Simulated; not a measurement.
# Si2Fe2Er, r2SCAN: a self-consistent calculation at fixed positions

Program: an electronic-structure code (development build), plane waves with its own PAW datasets. The cell is a known structure type with other elements put in, at an estimated volume. It was generated, and needn't be a real material.

## Input

Lengths are in Å, energies in eV and positions fractional. Keys for the starting density, mixing and convergence are left out.

```yaml
crystal:
  lattice:
    - [0.0, 3.820054, 0.0]
    - [3.820054, 0.0, 0.0]
    - [1.910027, 1.910027, -5.100832]
  atoms:
    - { symbol: Si, position: [0.378, 0.378, 0.244] }
    - { symbol: Si, position: [0.622, 0.622, 0.756] }
    - { symbol: Fe, position: [0.75, 0.25, 0.5] }
    - { symbol: Fe, position: [0.25, 0.75, 0.5] }
    - { symbol: Er, position: [0.0, 0.0, 0.0] }
kpoints:
  mp_grid: { grid: [5, 5, 4], shift: [0.0, 0.0, 0.5] }
magnetization:
  spin_polarized: false
scf:
  occupations: { method: fermi_dirac }
hamiltonian:
  pseudopotentials: { kind: paw }
  xc: r2scan
basis:
  ecutwfc: 500
```

## Result

- Free energy: -22348.4053 eV per cell, -4469.6811 eV per atom (its zero depends on the PAW datasets)
- Energy extrapolated to zero smearing: -22348.1457 eV per cell
- Valence electrons: 62
- k-points at the start of the run: 50 (the crystal's symmetry wasn't imposed)
- Spin: not polarised

Electrons near each atom are the smooth valence density's integral over a sphere (radii in Å: Si 1.40, Fe 1.40, Er 1.40). The spheres may overlap, only waves up to 11 Å⁻¹ are summed, and the values aren't ionic charges.

| Atom | Electrons |
|---|---|
| Si 1 | 3.89 |
| Si 2 | 3.89 |
| Fe 3 | 16.13 |
| Fe 4 | 16.13 |
| Er 5 | 20.06 |

Long-wave Fourier components of the smooth valence density, as its integral over the cell times exp(-iG·r), in electrons:

| h k l | d, Å | Re | Im |
|---|---|---|---|
| 0 0 1 | 5.101 | -9.58 | 0.00 |
| 0 1 0 | 3.578 | 13.7 | 0.00 |
| 0 1 1 | 3.578 | 13.7 | 0.00 |
| 1 0 0 | 3.578 | 13.7 | 0.00 |
| 1 0 1 | 3.578 | 13.7 | 0.00 |
| 1 1 1 | 2.701 | -6.47 | 0.00 |
| 1 -1 0 | 2.701 | -6.47 | 0.00 |
| 0 0 2 | 2.550 | 32.2 | 0.00 |
| 0 1 2 | 2.540 | 13.7 | 0.00 |
| 0 1 -1 | 2.540 | 13.7 | 0.00 |
| 1 0 2 | 2.540 | 13.7 | 0.00 |
| 1 0 -1 | 2.540 | 13.7 | 0.00 |
| 1 1 0 | 2.387 | 31.8 | 0.00 |
| 1 1 2 | 2.387 | 31.8 | 0.00 |

This state isn't known to be the ground state.
